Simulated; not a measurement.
# Yb2Mn2V2O8, PBE: a self-consistent calculation at fixed positions

Program: an electronic-structure code (development build), plane waves with its own PAW datasets. The cell is a known structure type with other elements put in, then strained and with its atoms displaced. It was generated, and needn't be a real material.

## Input

Lengths are in Å, energies in eV and positions fractional. Keys for the starting density, mixing and convergence are left out.

```yaml
crystal:
  lattice:
    - [3.029961, 4.607694, 0.015677]
    - [3.04182, -4.615514, -0.019702]
    - [0.004443, -0.025751, -6.700885]
  atoms:
    - { symbol: Yb, position: [0.666648, 0.342776, 0.752708] }
    - { symbol: Yb, position: [0.326248, 0.66145, 0.246488] }
    - { symbol: Mn, position: [0.97872, 0.996389, 0.003308] }
    - { symbol: Mn, position: [0.010567, 0.011765, 0.494954] }
    - { symbol: V, position: [0.355099, 0.643224, 0.754398] }
    - { symbol: V, position: [0.630214, 0.359212, 0.246799] }
    - { symbol: O, position: [0.725088, 0.763101, 0.750811] }
    - { symbol: O, position: [0.283658, 0.230925, 0.250217] }
    - { symbol: O, position: [0.76168, 0.717119, 0.24924] }
    - { symbol: O, position: [0.247308, 0.279355, 0.753428] }
    - { symbol: O, position: [0.256544, 0.754593, 0.960757] }
    - { symbol: O, position: [0.753552, 0.239934, 0.465783] }
    - { symbol: O, position: [0.754605, 0.244745, 0.029402] }
    - { symbol: O, position: [0.244074, 0.756213, 0.533157] }
kpoints:
  mp_grid: { grid: [4, 4, 3], shift: [0.0, 0.5, 0.5] }
magnetization:
  spin_polarized: false
scf:
  occupations: { method: fermi_dirac }
  lower_state_search: "off"
hamiltonian:
  pseudopotentials: { kind: paw }
  xc: pbe
basis:
  ecutwfc: 420
```

## Result

- Free energy: -45756.6300 eV per cell, -3268.3307 eV per atom (its zero depends on the PAW datasets)
- Energy extrapolated to zero smearing: -45756.3143 eV per cell
- Valence electrons: 152
- k-points at the start of the run: 24
- Spin: not polarised

Electrons near each atom are the smooth valence density's integral over a sphere (radii in Å: Yb 1.40, Mn 1.40, V 1.40, O 0.95). The spheres may overlap, only waves up to 11 Å⁻¹ are summed, and the values aren't ionic charges.

| Atom | Electrons |
|---|---|
| Yb 1 | 22.48 |
| Yb 2 | 22.41 |
| Mn 3 | 14.03 |
| Mn 4 | 14.01 |
| V 5 | 13.91 |
| V 6 | 13.82 |
| O 7 | 5.65 |
| O 8 | 5.71 |
| O 9 | 5.67 |
| O 10 | 5.66 |
| O 11 | 5.79 |
| O 12 | 5.69 |
| O 13 | 5.73 |
| O 14 | 5.71 |

Long-wave Fourier components of the smooth valence density, as its integral over the cell times exp(-iG·r), in electrons:

| h k l | d, Å | Re | Im |
|---|---|---|---|
| 0 0 1 | 6.701 | 1.54 | -0.39 |
| 0 1 0 | 5.077 | -9.87 | -0.29 |
| 1 0 0 | 5.066 | -9.15 | -0.10 |
| 1 -1 0 | 4.612 | 1.41 | 0.17 |
| 0 1 1 | 4.057 | 11.3 | 0.12 |
| 1 0 -1 | 4.047 | 12.8 | 3.04 |
| 0 1 -1 | 4.037 | -13.1 | 2.19 |
| 1 0 1 | 4.035 | -15.0 | 1.51 |
| 1 -1 -1 | 3.812 | -9.25 | 2.19 |
| 1 -1 1 | 3.785 | 8.58 | 1.21 |
| 0 0 2 | 3.350 | -32.1 | 1.02 |
| 1 1 0 | 3.036 | 70.7 | 1.22 |
| 0 1 2 | 2.803 | 49.0 | -0.76 |
| 1 0 -2 | 2.799 | 46.8 | 1.59 |

This state isn't known to be the ground state.
